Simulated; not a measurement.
# Mn2DySi2, PBE +U: a self-consistent calculation at fixed positions

Program: an electronic-structure code (development build), plane waves with its own PAW datasets. The cell matches entry 1541355 of the Crystallography Open Database, at 1.005 times its volume per atom.

## Input

Lengths are in Å, energies in eV and positions fractional. Keys for the starting density, mixing and convergence are left out.

```yaml
crystal:
  lattice:
    - [-1.96111592, 1.96111592, 5.228307]
    - [1.96111592, -1.96111592, 5.228307]
    - [1.96111592, 1.96111592, -5.228307]
  atoms:
    - { symbol: Mn, position: [0.75, 0.25, 0.5], spin: 4.5 }
    - { symbol: Mn, position: [0.25, 0.75, 0.5], spin: -4.5 }
    - { symbol: Dy, position: [0.0, 0.0, 0.0], spin: 5.0 }
    - { symbol: Si, position: [0.375, 0.375, 0.0] }
    - { symbol: Si, position: [0.625, 0.625, 0.0] }
kpoints:
  mp_grid: { grid: [5, 5, 6], shift: [0.0, 0.0, 0.0] }
magnetization:
  spin_polarized: true
scf:
  occupations: { method: cold, width: 0.0142 }
hamiltonian:
  pseudopotentials: { kind: paw }
  xc: pbe
  hubbard:
    projectors: all-electron-ortho-atomic
    sites:
      - { species: Dy, l: f, u_eff: 3.14 }
      - { species: Mn, l: d, u_eff: 2.04 }
basis:
  ecutwfc: 420
```

## Result

- Free energy: -19673.6252 eV per cell, -3934.7250 eV per atom (its zero depends on the PAW datasets)
- Energy extrapolated to zero smearing: -19673.6251 eV per cell
- Valence electrons: 58
- k-points at the start of the run: 48
- Spin: collinear
- Total spin moment of the cell: about 4.8 μB

Electrons near each atom are the smooth valence density's integral over a sphere (radii in Å: Mn 1.40, Dy 1.40, Si 1.40). The spheres may overlap, only waves up to 11 Å⁻¹ are summed, and the values aren't ionic charges. The spin moments are the program's own, from other spheres that don't overlap.

| Atom | Electrons | Spin moment, μB |
|---|---|---|
| Mn 1 | 14.79 | 3.06 |
| Mn 2 | 14.78 | -3.10 |
| Dy 3 | 17.77 | 4.90 |
| Si 4 | 3.81 | -0.01 |
| Si 5 | 3.81 | -0.01 |

Long-wave Fourier components of the smooth valence density, as its integral over the cell times exp(-iG·r), in electrons:

| h k l | d, Å | Re | Im |
|---|---|---|---|
| 1 1 -1 | 5.228 | -9.60 | 0.00 |
| 0 1 0 | 3.672 | 11.8 | 0.00 |
| 0 1 -1 | 3.672 | 11.8 | 0.00 |
| 1 0 0 | 3.672 | 11.8 | 0.00 |
| 1 0 -1 | 3.672 | 11.8 | 0.00 |
| 0 0 1 | 2.773 | -6.28 | 0.00 |
| 1 -1 0 | 2.773 | -6.28 | 0.00 |
| 2 2 -2 | 2.614 | 28.6 | 0.00 |
| 1 2 -2 | 2.605 | 12.2 | 0.00 |
| 1 2 -1 | 2.605 | 12.2 | 0.00 |
| 2 1 -2 | 2.605 | 12.2 | 0.00 |
| 2 1 -1 | 2.605 | 12.2 | 0.00 |
| 0 2 -1 | 2.450 | 28.5 | 0.00 |
| 1 1 -2 | 2.450 | 28.5 | 0.00 |

This state isn't known to be the ground state. An open f shell has many self-consistent states, and a run often ends in a higher one.
